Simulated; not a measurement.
# Te4Se2La, PBE: a self-consistent calculation at fixed positions

Program: an electronic-structure code (development build), plane waves with its own PAW datasets. The cell is a crystal's, with a point defect. It was generated, and needn't be a real material.

## Input

Lengths are in Å, energies in eV and positions fractional. Keys for the starting density, mixing and convergence are left out.

```yaml
crystal:
  lattice:
    - [4.514141, 0.017286, -0.102011]
    - [2.20596, -12.860792, -0.032943]
    - [0.102295, 0.006126, -4.434638]
  atoms:
    - { symbol: Te, position: [0.938801, 0.132974, 0.730088] }
    - { symbol: Te, position: [0.058609, 0.860344, 0.256109] }
    - { symbol: Te, position: [0.577214, 0.850916, 0.757226] }
    - { symbol: Te, position: [0.474875, 0.146341, 0.278557] }
    - { symbol: Se, position: [0.294892, 0.395521, 0.75248] }
    - { symbol: Se, position: [0.728626, 0.600637, 0.261792] }
    - { symbol: La, position: [0.151296, 0.644485, 0.750044] }
kpoints:
  mp_grid: { grid: [4, 2, 4], shift: [0.5, 0.5, 0.5] }
magnetization:
  spin_polarized: false
scf:
  occupations: { method: fermi_dirac }
hamiltonian:
  pseudopotentials: { kind: paw }
  xc: pbe
basis:
  ecutwfc: 420
```

## Result

- Free energy: -45110.2702 eV per cell, -6444.3243 eV per atom (its zero depends on the PAW datasets)
- Energy extrapolated to zero smearing: -45110.1242 eV per cell
- Valence electrons: 107
- k-points at the start of the run: 16
- Spin: not polarised

Electrons near each atom are the smooth valence density's integral over a sphere (radii in Å: Te 1.40, Se 1.40, La 1.40). The spheres may overlap, only waves up to 11 Å⁻¹ are summed, and the values aren't ionic charges.

| Atom | Electrons |
|---|---|
| Te 1 | 13.90 |
| Te 2 | 13.97 |
| Te 3 | 13.98 |
| Te 4 | 13.88 |
| Se 5 | 14.59 |
| Se 6 | 14.91 |
| La 7 | 8.11 |

Long-wave Fourier components of the smooth valence density, as its integral over the cell times exp(-iG·r), in electrons:

| h k l | d, Å | Re | Im |
|---|---|---|---|
| 0 1 0 | 12.869 | 7.37 | 8.34 |
| 0 2 0 | 6.435 | -5.68 | -8.13 |
| 1 0 0 | 4.449 | -1.76 | -0.80 |
| 1 1 0 | 4.437 | -7.52 | 10.5 |
| 0 0 1 | 4.431 | -4.38 | 6.53 |
| 0 3 0 | 4.290 | -27.1 | 1.00 |
| 0 1 -1 | 4.193 | -11.3 | 5.43 |
| 0 1 1 | 4.186 | 8.07 | -1.11 |
| 1 -1 0 | 4.005 | 13.6 | -0.35 |
| 1 2 0 | 3.980 | 21.4 | -2.85 |
| 0 2 -1 | 3.654 | 17.8 | 5.68 |
| 0 2 1 | 3.645 | -17.1 | 2.99 |
| 1 -2 0 | 3.405 | -18.8 | 4.16 |
| 1 3 0 | 3.380 | -15.0 | -4.48 |

This state isn't known to be the ground state.
